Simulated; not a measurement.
# Eu2S4Rb2, a composed functional: a self-consistent calculation at fixed positions

Program: an electronic-structure code (development build), plane waves with its own PAW datasets. The cell is strained, with displaced atoms. It was generated, and needn't be a real material.

## Input

Lengths are in Å, energies in eV and positions fractional. Keys for the starting density, mixing and convergence are left out.

```yaml
crystal:
  lattice:
    - [6.350697, 3.64955, 0.000209]
    - [-2.119685, 3.654375, 0.006597]
    - [-2.124199, 1.229602, 7.795778]
  atoms:
    - { symbol: Eu, position: [0.274793, 0.22808, 0.525757] }
    - { symbol: Eu, position: [0.761344, 0.716243, 0.517779] }
    - { symbol: S, position: [0.131064, 0.69309, 0.705911] }
    - { symbol: S, position: [0.603179, 0.147477, 0.695563] }
    - { symbol: S, position: [0.436945, 0.922336, 0.323866] }
    - { symbol: S, position: [0.881952, 0.339713, 0.301567] }
    - { symbol: Rb, position: [0.985927, 0.982943, 0.990668] }
    - { symbol: Rb, position: [0.500007, 0.465639, 0.052853] }
kpoints:
  mp_grid: { grid: [3, 5, 3], shift: [0.5, 0.0, 0.5] }
magnetization:
  spin_polarized: false
scf:
  occupations: { method: fermi_dirac }
  lower_state_search: standard
hamiltonian:
  pseudopotentials: { kind: paw }
  xc: { exchange: r2scan, correlation: pbesol }
basis:
  ecutwfc: 500
```

## Result

- Free energy: -27788.0409 eV per cell, -3473.5051 eV per atom (its zero depends on the PAW datasets)
- Energy extrapolated to zero smearing: -27788.0398 eV per cell
- Valence electrons: 76
- k-points at the start of the run: 23
- Spin: not polarised

Electrons near each atom are the smooth valence density's integral over a sphere (radii in Å: Eu 1.40, S 1.32, Rb 1.40). The spheres may overlap, only waves up to 11 Å⁻¹ are summed, and the values aren't ionic charges.

| Atom | Electrons |
|---|---|
| Eu 1 | 14.61 |
| Eu 2 | 14.56 |
| S 3 | 5.39 |
| S 4 | 5.43 |
| S 5 | 5.43 |
| S 6 | 5.32 |
| Rb 7 | 7.48 |
| Rb 8 | 7.51 |

Long-wave Fourier components of the smooth valence density, as its integral over the cell times exp(-iG·r), in electrons:

| h k l | d, Å | Re | Im |
|---|---|---|---|
| 0 0 1 | 7.793 | -22.5 | 2.33 |
| 1 0 0 | 7.236 | -2.92 | 1.70 |
| 1 0 -1 | 5.766 | -0.09 | -2.39 |
| 1 0 1 | 4.936 | 5.27 | 2.50 |
| 0 1 1 | 4.081 | -2.10 | 1.73 |
| 0 1 0 | 4.074 | 1.68 | -1.71 |
| 0 0 2 | 3.896 | 20.2 | -7.99 |
| 1 0 -2 | 3.676 | 1.64 | -3.31 |
| 1 -1 -1 | 3.623 | -10.2 | 3.79 |
| 2 0 0 | 3.618 | -7.54 | 4.95 |
| 1 1 0 | 3.608 | -11.8 | 1.21 |
| 1 -1 0 | 3.495 | 17.3 | -8.34 |
| 2 0 -1 | 3.495 | 17.8 | 1.94 |
| 1 1 1 | 3.490 | 19.7 | 2.24 |

This state isn't known to be the ground state.
